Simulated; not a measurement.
# Te2KEr, PBE +U with spin-orbit coupling: a self-consistent calculation at fixed positions

Program: an electronic-structure code (development build), plane waves with its own PAW datasets. The cell is a known structure type with other elements put in, at an estimated volume. It was generated, and needn't be a real material.

## Input

Lengths are in Å, energies in eV and positions fractional. Keys for the starting density, mixing and convergence are left out.

```yaml
crystal:
  lattice:
    - [2.250835, 3.898558, 0.0]
    - [-2.250835, 3.898558, 0.0]
    - [0.0, -2.599039, 8.152607]
  atoms:
    - { symbol: Te, position: [0.26259, 0.26259, 0.78777] }
    - { symbol: Te, position: [0.73741, 0.73741, 0.21223] }
    - { symbol: K, position: [0.5, 0.5, 0.5] }
    - { symbol: Er, position: [0.0, 0.0, 0.0], spin: 3, spin_axis: [0.0, -0.30374, 0.95276] }
kpoints:
  mp_grid: { grid: [5, 5, 3], shift: [0.5, 0.5, 0.5] }
magnetization:
  noncollinear: true
  spin_orbit: true
scf:
  occupations: { method: methfessel_paxton, width: 0.2068 }
hamiltonian:
  pseudopotentials: { kind: paw_fr }
  xc: pbe
  hubbard:
    projectors: all-electron-ortho-atomic
    sites: [{ species: Er, l: f, u_eff: 6.92 }]
basis:
  ecutwfc: 420
```

## Result

- Free energy: -27609.2281 eV per cell, -6902.3070 eV per atom (its zero depends on the PAW datasets)
- Energy extrapolated to zero smearing: -27609.2283 eV per cell
- Valence electrons: 63
- k-points at the start of the run: 24
- Spin: spinor wavefunctions
- Total spin moment of the cell: about (0.0, -0.3, 2.7) μB

Electrons near each atom are the smooth valence density's integral over a sphere (radii in Å: Te 1.40, K 1.40, Er 1.40). The spheres may overlap, only waves up to 11 Å⁻¹ are summed, and the values aren't ionic charges. The spin moments are the program's own, under a smooth weight round each atom that overlaps its neighbours', so an atom can show some of a neighbour's spin and they needn't add up to the total.

| Atom | Electrons | Spin moment (x, y, z), μB |
|---|---|---|
| Te 1 | 14.22 | 0.00, 0.00, -0.01 |
| Te 2 | 14.22 | 0.00, 0.00, -0.01 |
| K 3 | 7.84 | 0.00, 0.00, 0.00 |
| Er 4 | 19.64 | 0.00, -0.29, 2.58 |

Eigenvalues of the Hubbard occupation matrices (spin and orbital together):

- Er 4 4f: 0.00 0.01 0.01 1.00 1.00 1.00 1.00 1.00 1.00 1.00 1.00 1.00 1.00 1.00

Long-wave Fourier components of the smooth valence density, as its integral over the cell times exp(-iG·r), in electrons:

| h k l | d, Å | Re | Im |
|---|---|---|---|
| 0 0 1 | 8.153 | 19.2 | 0.00 |
| 0 0 2 | 4.076 | 2.07 | 0.00 |
| 0 1 0 | 3.850 | 8.50 | 0.00 |
| 1 0 0 | 3.850 | 8.50 | 0.00 |
| 1 1 -1 | 3.850 | 8.49 | 0.00 |
| 0 1 -1 | 3.714 | 0.06 | 0.00 |
| 1 0 -1 | 3.714 | 0.06 | 0.00 |
| 1 1 0 | 3.714 | 0.06 | 0.00 |
| 0 1 1 | 3.287 | 39.9 | 0.00 |
| 1 0 1 | 3.287 | 39.9 | 0.00 |
| 1 1 -2 | 3.287 | 39.9 | 0.00 |
| 0 1 -2 | 3.049 | 1.95 | 0.00 |
| 1 0 -2 | 3.049 | 1.95 | 0.00 |
| 1 1 1 | 3.049 | 1.95 | 0.00 |

This state isn't known to be the ground state. An open f shell has many self-consistent states, and a run often ends in a higher one.
